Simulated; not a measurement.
# O2Na2H2, r2SCAN: a self-consistent calculation at fixed positions

Program: an electronic-structure code (development build), plane waves with its own PAW datasets. The cell matches entry 8104275 of the Crystallography Open Database, at 0.968 times its volume per atom.

## Input

Lengths are in Å, energies in eV and positions fractional. Keys for the starting density, mixing and convergence are left out.

```yaml
crystal:
  lattice:
    - [3.39667494, 0.0, 0.0]
    - [0.0, 3.39074016, 0.0]
    - [-2.03607616, 0.0, 5.64614617]
  atoms:
    - { symbol: O, position: [0.164, 0.25, 0.227] }
    - { symbol: O, position: [0.836, 0.75, 0.773] }
    - { symbol: Na, position: [0.32, 0.25, 0.829] }
    - { symbol: Na, position: [0.68, 0.75, 0.171] }
    - { symbol: H, position: [0.054, 0.25, 0.386] }
    - { symbol: H, position: [0.946, 0.75, 0.614] }
kpoints:
  mp_grid: { grid: [6, 5, 3], shift: [0.0, 0.5, 0.0] }
magnetization:
  spin_polarized: false
scf:
  occupations: { method: fermi_dirac, width: 0.0246 }
  lower_state_search: "off"
hamiltonian:
  pseudopotentials: { kind: paw }
  xc: r2scan
basis:
  ecutwfc: 500
```

## Result

- Free energy: -4147.4681 eV per cell, -691.2447 eV per atom (its zero depends on the PAW datasets)
- Energy extrapolated to zero smearing: -4147.4681 eV per cell
- Valence electrons: 32
- k-points at the start of the run: 30
- Spin: not polarised

Electrons near each atom are the smooth valence density's integral over a sphere (radii in Å: O 0.95, Na 1.40, H 0.66). The spheres may overlap, only waves up to 11 Å⁻¹ are summed, and the values aren't ionic charges.

| Atom | Electrons |
|---|---|
| O 1 | 5.67 |
| O 2 | 5.67 |
| Na 3 | 8.39 |
| Na 4 | 8.39 |
| H 5 | 0.75 |
| H 6 | 0.75 |

Long-wave Fourier components of the smooth valence density, as its integral over the cell times exp(-iG·r), in electrons:

| h k l | d, Å | Re | Im |
|---|---|---|---|
| 0 0 1 | 5.646 | 8.07 | 0.00 |
| 1 0 -1 | 3.302 | -5.21 | 0.00 |
| 1 0 0 | 3.195 | 0.11 | 0.00 |
| 0 1 1 | 2.907 | 2.12 | 0.00 |
| 0 1 -1 | 2.907 | -2.12 | 0.00 |
| 0 0 2 | 2.823 | -15.5 | 0.00 |
| 1 0 -2 | 2.598 | -8.92 | 0.00 |
| 1 0 1 | 2.448 | 0.66 | 0.00 |
| 1 1 -1 | 2.366 | 2.92 | 0.00 |
| 1 -1 -1 | 2.366 | -2.92 | 0.00 |
| 1 1 0 | 2.325 | -17.0 | 0.00 |
| 1 -1 0 | 2.325 | 17.0 | 0.00 |
| 0 1 2 | 2.170 | 8.35 | 0.00 |
| 0 1 -2 | 2.170 | -8.35 | 0.00 |

This state isn't known to be the ground state.
